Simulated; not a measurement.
# Cs4Ga4H8, r2SCAN: a self-consistent calculation at fixed positions

Program: an electronic-structure code (development build), plane waves with its own PAW datasets. The cell is a known structure type with other elements put in, at an estimated volume. It was generated, and needn't be a real material.

## Input

Lengths are in Å, energies in eV and positions fractional. Keys for the starting density, mixing and convergence are left out.

```yaml
crystal:
  lattice:
    - [7.490563, 0.0, 0.0]
    - [0.0, 4.506036, 0.0]
    - [0.0, 0.0, 9.593943]
  atoms:
    - { symbol: Cs, position: [0.3828, 0.25, 0.1734] }
    - { symbol: Cs, position: [0.1172, 0.75, 0.6734] }
    - { symbol: Cs, position: [0.8828, 0.25, 0.3266] }
    - { symbol: Cs, position: [0.6172, 0.75, 0.8266] }
    - { symbol: Ga, position: [0.4365, 0.25, 0.5351] }
    - { symbol: Ga, position: [0.0635, 0.75, 0.0351] }
    - { symbol: Ga, position: [0.9365, 0.25, 0.9649] }
    - { symbol: Ga, position: [0.5635, 0.75, 0.4649] }
    - { symbol: H, position: [0.2229, 0.25, 0.4822] }
    - { symbol: H, position: [0.2771, 0.75, 0.9822] }
    - { symbol: H, position: [0.7229, 0.25, 0.0178] }
    - { symbol: H, position: [0.7771, 0.75, 0.5178] }
    - { symbol: H, position: [0.1044, 0.75, 0.2056] }
    - { symbol: H, position: [0.3956, 0.25, 0.7056] }
    - { symbol: H, position: [0.6044, 0.75, 0.2944] }
    - { symbol: H, position: [0.8956, 0.25, 0.7944] }
kpoints:
  mp_grid: { grid: [3, 4, 2], shift: [0.5, 0.5, 0.5] }
magnetization:
  spin_polarized: false
scf:
  occupations: { method: fermi_dirac, width: 0.0728 }
  lower_state_search: "off"
hamiltonian:
  pseudopotentials: { kind: paw }
  xc: r2scan
basis:
  ecutwfc: 500
```

## Result

- Free energy: -38037.3275 eV per cell, -2377.3330 eV per atom (its zero depends on the PAW datasets)
- Energy extrapolated to zero smearing: -38037.3275 eV per cell
- Valence electrons: 96
- k-points at the start of the run: 4
- Spin: not polarised

Electrons near each atom are the smooth valence density's integral over a sphere (radii in Å: Cs 1.40, Ga 1.40, H 0.66). The spheres may overlap, only waves up to 11 Å⁻¹ are summed, and the values aren't ionic charges.

| Atom | Electrons |
|---|---|
| Cs 1 | 6.68 |
| Cs 2 | 6.68 |
| Cs 3 | 6.68 |
| Cs 4 | 6.68 |
| Ga 5 | 12.31 |
| Ga 6 | 12.31 |
| Ga 7 | 12.31 |
| Ga 8 | 12.31 |
| H 9 | 0.67 |
| H 10 | 0.67 |
| H 11 | 0.67 |
| H 12 | 0.67 |
| H 13 | 0.67 |
| H 14 | 0.67 |
| H 15 | 0.67 |
| H 16 | 0.67 |

Long-wave Fourier components of the smooth valence density, as its integral over the cell times exp(-iG·r), in electrons:

| h k l | d, Å | Re | Im |
|---|---|---|---|
| 1 0 1 | 5.904 | 33.4 | 0.00 |
| 1 0 -1 | 5.904 | 33.4 | 0.00 |
| 0 0 2 | 4.797 | 27.9 | 0.00 |
| 0 1 1 | 4.079 | -4.78 | 0.00 |
| 0 1 -1 | 4.079 | 4.78 | 0.00 |
| 1 0 2 | 4.040 | -17.7 | 0.00 |
| 1 0 -2 | 4.040 | 17.7 | 0.00 |
| 2 0 0 | 3.745 | 27.7 | 0.00 |
| 1 1 1 | 3.582 | 13.9 | 0.00 |
| 1 1 -1 | 3.582 | 13.9 | 0.00 |
| 1 -1 1 | 3.582 | -13.9 | 0.00 |
| 1 -1 -1 | 3.582 | -13.9 | 0.00 |
| 2 0 1 | 3.489 | 4.35 | 0.00 |
| 2 0 -1 | 3.489 | -4.35 | 0.00 |

This state isn't known to be the ground state.
